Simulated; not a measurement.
# InNSc3KNiF3, r2SCAN: a self-consistent calculation at fixed positions

Program: an electronic-structure code (development build), plane waves with its own PAW datasets. The cell is a stack of two films. It was generated, and needn't be a real material.

## Input

Lengths are in Å, energies in eV and positions fractional. Keys for the starting density, mixing and convergence are left out.

```yaml
crystal:
  lattice:
    - [4.286508, -0.00068, -0.002164]
    - [-0.00068, 4.271581, 0.00521]
    - [-0.004515, 0.010869, 8.905736]
  atoms:
    - { symbol: In, position: [0.94587, 0.136215, 0.139341] }
    - { symbol: "N", position: [0.459506, 0.649837, 0.415572] }
    - { symbol: Sc, position: [0.454326, 0.127944, 0.426924] }
    - { symbol: Sc, position: [0.462415, 0.624063, 0.144068] }
    - { symbol: Sc, position: [0.954376, 0.650696, 0.425063] }
    - { symbol: K, position: [0.279188, 0.773958, 0.696097] }
    - { symbol: Ni, position: [0.763384, 0.264081, 0.895095] }
    - { symbol: F, position: [0.770096, 0.764905, 0.899099] }
    - { symbol: F, position: [0.760257, 0.282118, 0.685805] }
    - { symbol: F, position: [0.290909, 0.273779, 0.895641] }
kpoints:
  mp_grid: { grid: [4, 4, 2], shift: [0.5, 0.0, 0.5] }
magnetization:
  spin_polarized: true
scf:
  occupations: { method: fermi_dirac }
hamiltonian:
  pseudopotentials: { kind: paw }
  xc: r2scan
basis:
  ecutwfc: 500
```

## Result

- Free energy: -22241.1253 eV per cell, -2224.1125 eV per atom (its zero depends on the PAW datasets)
- Energy extrapolated to zero smearing: -22241.0722 eV per cell
- Valence electrons: 99
- k-points at the start of the run: 16
- Spin: collinear
- Total spin moment of the cell: about 0.8 μB

Electrons near each atom are the smooth valence density's integral over a sphere (radii in Å: In 1.40, N 1.02, Sc 1.40, K 1.40, Ni 1.38, F 0.96). The spheres may overlap, only waves up to 11 Å⁻¹ are summed, and the values aren't ionic charges. The spin moments are the program's own, from other spheres that don't overlap.

| Atom | Electrons | Spin moment, μB |
|---|---|---|
| In 1 | 11.69 | 0.00 |
| N 2 | 4.99 | 0.02 |
| Sc 3 | 9.76 | -0.10 |
| Sc 4 | 9.38 | -0.01 |
| Sc 5 | 9.74 | -0.11 |
| K 6 | 7.90 | -0.02 |
| Ni 7 | 17.70 | 1.36 |
| F 8 | 6.72 | 0.06 |
| F 9 | 6.74 | 0.00 |
| F 10 | 6.72 | 0.06 |

Long-wave Fourier components of the smooth valence density, as its integral over the cell times exp(-iG·r), in electrons:

| h k l | d, Å | Re | Im |
|---|---|---|---|
| 0 0 1 | 8.906 | 10.9 | 3.90 |
| 0 0 2 | 4.453 | 5.87 | 17.8 |
| 1 0 0 | 4.287 | -2.89 | 15.7 |
| 0 1 0 | 4.272 | -2.84 | -12.7 |
| 1 0 -1 | 3.864 | 13.6 | 12.9 |
| 1 0 1 | 3.861 | -3.43 | 14.0 |
| 0 1 1 | 3.855 | 10.5 | -16.8 |
| 0 1 -1 | 3.848 | -9.14 | -15.1 |
| 1 0 -2 | 3.090 | 9.54 | 6.60 |
| 1 0 2 | 3.087 | -11.5 | -0.07 |
| 0 1 2 | 3.086 | 7.43 | -4.83 |
| 0 1 -2 | 3.079 | -8.42 | 1.22 |
| 1 -1 0 | 3.026 | -10.7 | 2.70 |
| 1 1 0 | 3.025 | 17.4 | -4.38 |

This state isn't known to be the ground state.
